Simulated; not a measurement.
# Ir2OsSi2, PBE: a self-consistent calculation at fixed positions

Program: an electronic-structure code (development build), plane waves with its own PAW datasets. The cell is a known structure type with other elements put in, at an estimated volume. It was generated, and needn't be a real material.

## Input

Lengths are in Å, energies in eV and positions fractional. Keys for the starting density, mixing and convergence are left out.

```yaml
crystal:
  lattice:
    - [0.0, 3.838277, 0.0]
    - [3.838277, 0.0, 0.0]
    - [1.919138, 1.919138, -4.555326]
  atoms:
    - { symbol: Ir, position: [0.75, 0.25, 0.5] }
    - { symbol: Ir, position: [0.25, 0.75, 0.5] }
    - { symbol: Os, position: [0.0, 0.0, 0.0] }
    - { symbol: Si, position: [0.371, 0.371, 0.258] }
    - { symbol: Si, position: [0.629, 0.629, 0.742] }
kpoints:
  mp_grid: { grid: [5, 5, 4], shift: [0.0, 0.0, 0.0] }
magnetization:
  spin_polarized: false
scf:
  occupations: { method: methfessel_paxton, width: 0.0343 }
  lower_state_search: "off"
hamiltonian:
  pseudopotentials: { kind: paw }
  xc: pbe
basis:
  ecutwfc: 420
```

## Result

- Free energy: -36524.3902 eV per cell, -7304.8780 eV per atom (its zero depends on the PAW datasets)
- Energy extrapolated to zero smearing: -36524.3900 eV per cell
- Valence electrons: 58
- k-points at the start of the run: 33
- Spin: not polarised

Electrons near each atom are the smooth valence density's integral over a sphere (radii in Å: Ir 1.40, Os 1.40, Si 1.40). The spheres may overlap, only waves up to 11 Å⁻¹ are summed, and the values aren't ionic charges.

| Atom | Electrons |
|---|---|
| Ir 1 | 16.88 |
| Ir 2 | 16.88 |
| Os 3 | 14.58 |
| Si 4 | 5.01 |
| Si 5 | 5.01 |

Long-wave Fourier components of the smooth valence density, as its integral over the cell times exp(-iG·r), in electrons:

| h k l | d, Å | Re | Im |
|---|---|---|---|
| 0 0 1 | 4.555 | -14.5 | 0.00 |
| 0 1 0 | 3.537 | 8.29 | 0.00 |
| 0 1 1 | 3.537 | 8.29 | 0.00 |
| 1 0 0 | 3.537 | 8.29 | 0.00 |
| 1 0 1 | 3.537 | 8.29 | 0.00 |
| 1 1 1 | 2.714 | -8.26 | 0.00 |
| 1 -1 0 | 2.714 | -8.26 | 0.00 |
| 0 1 2 | 2.382 | 7.58 | 0.00 |
| 0 1 -1 | 2.382 | 7.58 | 0.00 |
| 1 0 2 | 2.382 | 7.58 | 0.00 |
| 1 0 -1 | 2.382 | 7.58 | 0.00 |
| 1 1 2 | 2.332 | 21.2 | 0.00 |
| 1 -1 1 | 2.332 | 21.2 | 0.00 |
| 1 -1 -1 | 2.332 | 21.2 | 0.00 |

This state isn't known to be the ground state.
